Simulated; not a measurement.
# SnCoS4Cu2, r2SCAN: a self-consistent calculation at fixed positions

Program: an electronic-structure code (development build), plane waves with its own PAW datasets. The cell matches entry 1533607 of the Crystallography Open Database, at 1.003 times its volume per atom.

## Input

Lengths are in Å, energies in eV and positions fractional. Keys for the starting density, mixing and convergence are left out.

```yaml
crystal:
  lattice:
    - [-2.70080011, 2.70080011, 5.40049899]
    - [2.70080011, -2.70080011, 5.40049899]
    - [2.70080011, 2.70080011, -5.40049899]
  atoms:
    - { symbol: Sn, position: [0.5, 0.5, 0.0] }
    - { symbol: Co, position: [0.0, 0.0, 0.0] }
    - { symbol: S, position: [0.3753, 0.3753, 0.4842] }
    - { symbol: S, position: [0.6247, 0.1089, 0.0] }
    - { symbol: S, position: [0.8911, 0.8911, 0.5158] }
    - { symbol: S, position: [0.1089, 0.6247, 0.0] }
    - { symbol: Cu, position: [0.75, 0.25, 0.5] }
    - { symbol: Cu, position: [0.25, 0.75, 0.5] }
kpoints:
  mp_grid: { grid: [4, 4, 5], shift: [0.5, 0.5, 0.5] }
magnetization:
  spin_polarized: false
scf:
  occupations: { method: fermi_dirac, width: 0.0326 }
  lower_state_search: "off"
hamiltonian:
  pseudopotentials: { kind: paw }
  xc: r2scan
basis:
  ecutwfc: 500
```

## Result

- Free energy: -28057.9493 eV per cell, -3507.2437 eV per atom (its zero depends on the PAW datasets)
- Energy extrapolated to zero smearing: -28057.9321 eV per cell
- Valence electrons: 93
- k-points at the start of the run: 26
- Spin: not polarised

Electrons near each atom are the smooth valence density's integral over a sphere (radii in Å: Sn 1.40, Co 1.39, S 1.32, Cu 1.40). The spheres may overlap, only waves up to 11 Å⁻¹ are summed, and the values aren't ionic charges.

| Atom | Electrons |
|---|---|
| Sn 1 | 12.33 |
| Co 2 | 16.53 |
| S 3 | 5.45 |
| S 4 | 5.45 |
| S 5 | 5.45 |
| S 6 | 5.45 |
| Cu 7 | 18.80 |
| Cu 8 | 18.80 |

Long-wave Fourier components of the smooth valence density, as its integral over the cell times exp(-iG·r), in electrons:

| h k l | d, Å | Re | Im |
|---|---|---|---|
| 1 1 -1 | 5.401 | -9.87 | 0.00 |
| 0 1 0 | 4.831 | 4.65 | 0.00 |
| 0 1 -1 | 4.831 | 4.66 | 0.00 |
| 1 0 0 | 4.831 | 4.65 | 0.00 |
| 1 0 -1 | 4.831 | 4.66 | 0.00 |
| 0 0 1 | 3.820 | -8.40 | 0.00 |
| 1 -1 0 | 3.820 | -8.40 | 0.00 |
| 0 2 -1 | 3.118 | 50.8 | -11.1 |
| 1 1 0 | 3.118 | 50.8 | 11.1 |
| 1 1 -2 | 3.118 | 50.8 | 11.1 |
| 2 0 -1 | 3.118 | 50.8 | -11.1 |
| 1 2 -2 | 2.996 | 4.13 | 0.00 |
| 1 2 -1 | 2.996 | 4.13 | 0.00 |
| 2 1 -2 | 2.996 | 4.13 | 0.00 |

This state isn't known to be the ground state.
